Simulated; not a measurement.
# O2Ga4H4, r2SCAN: a self-consistent calculation at fixed positions

Program: an electronic-structure code (development build), plane waves with its own PAW datasets. The cell is a known structure type with other elements put in, at an estimated volume. It was generated, and needn't be a real material.

## Input

Lengths are in Å, energies in eV and positions fractional. Keys for the starting density, mixing and convergence are left out.

```yaml
crystal:
  lattice:
    - [3.270647, 0.0, 0.0]
    - [1.635323, -5.877975, 0.0]
    - [0.0, 0.0, -5.833473]
  atoms:
    - { symbol: O, position: [0.182, 0.636, 0.75] }
    - { symbol: O, position: [0.818, 0.364, 0.25] }
    - { symbol: Ga, position: [0.5583, 0.8834, 0.7466] }
    - { symbol: Ga, position: [0.4417, 0.1166, 0.2466] }
    - { symbol: Ga, position: [0.7994, 0.4012, 0.8033] }
    - { symbol: Ga, position: [0.2006, 0.5988, 0.3033] }
    - { symbol: H, position: [0.5058, 0.9884, 0.5882] }
    - { symbol: H, position: [0.4942, 0.0116, 0.0882] }
    - { symbol: H, position: [0.9001, 0.1998, 0.8086] }
    - { symbol: H, position: [0.0999, 0.8002, 0.3086] }
kpoints:
  mp_grid: { grid: [6, 3, 3], shift: [0.0, 0.5, 0.0] }
magnetization:
  spin_polarized: false
scf:
  occupations: { method: fermi_dirac }
  lower_state_search: "off"
hamiltonian:
  pseudopotentials: { kind: paw }
  xc: r2scan
basis:
  ecutwfc: 500
```

## Result

- Free energy: -16346.6112 eV per cell, -1634.6611 eV per atom (its zero depends on the PAW datasets)
- Energy extrapolated to zero smearing: -16346.5650 eV per cell
- Valence electrons: 68
- k-points at the start of the run: 20
- Spin: not polarised

Electrons near each atom are the smooth valence density's integral over a sphere (radii in Å: O 0.95, Ga 1.40, H 0.66). The spheres may overlap, only waves up to 11 Å⁻¹ are summed, and the values aren't ionic charges.

| Atom | Electrons |
|---|---|
| O 1 | 5.59 |
| O 2 | 5.59 |
| Ga 3 | 12.50 |
| Ga 4 | 12.50 |
| Ga 5 | 12.34 |
| Ga 6 | 12.34 |
| H 7 | 1.08 |
| H 8 | 1.08 |
| H 9 | 0.96 |
| H 10 | 0.96 |

Long-wave Fourier components of the smooth valence density, as its integral over the cell times exp(-iG·r), in electrons:

| h k l | d, Å | Re | Im |
|---|---|---|---|
| 0 1 0 | 5.878 | -6.44 | 0.00 |
| 0 1 1 | 4.141 | -8.84 | -4.89 |
| 0 1 -1 | 4.141 | 8.84 | -4.89 |
| 1 0 0 | 3.151 | -8.18 | 0.00 |
| 1 1 0 | 3.151 | -8.17 | 0.00 |
| 0 2 0 | 2.939 | 6.68 | 0.00 |
| 0 0 2 | 2.917 | -40.7 | 10.0 |
| 1 0 1 | 2.772 | -14.8 | 5.54 |
| 1 0 -1 | 2.772 | 14.8 | 5.54 |
| 1 1 1 | 2.772 | 14.8 | -5.54 |
| 1 1 -1 | 2.772 | -14.8 | -5.54 |
| 0 2 1 | 2.625 | -22.9 | 4.39 |
| 0 2 -1 | 2.625 | 22.9 | 4.39 |
| 0 1 2 | 2.613 | 3.85 | -9.90 |

This state isn't known to be the ground state.
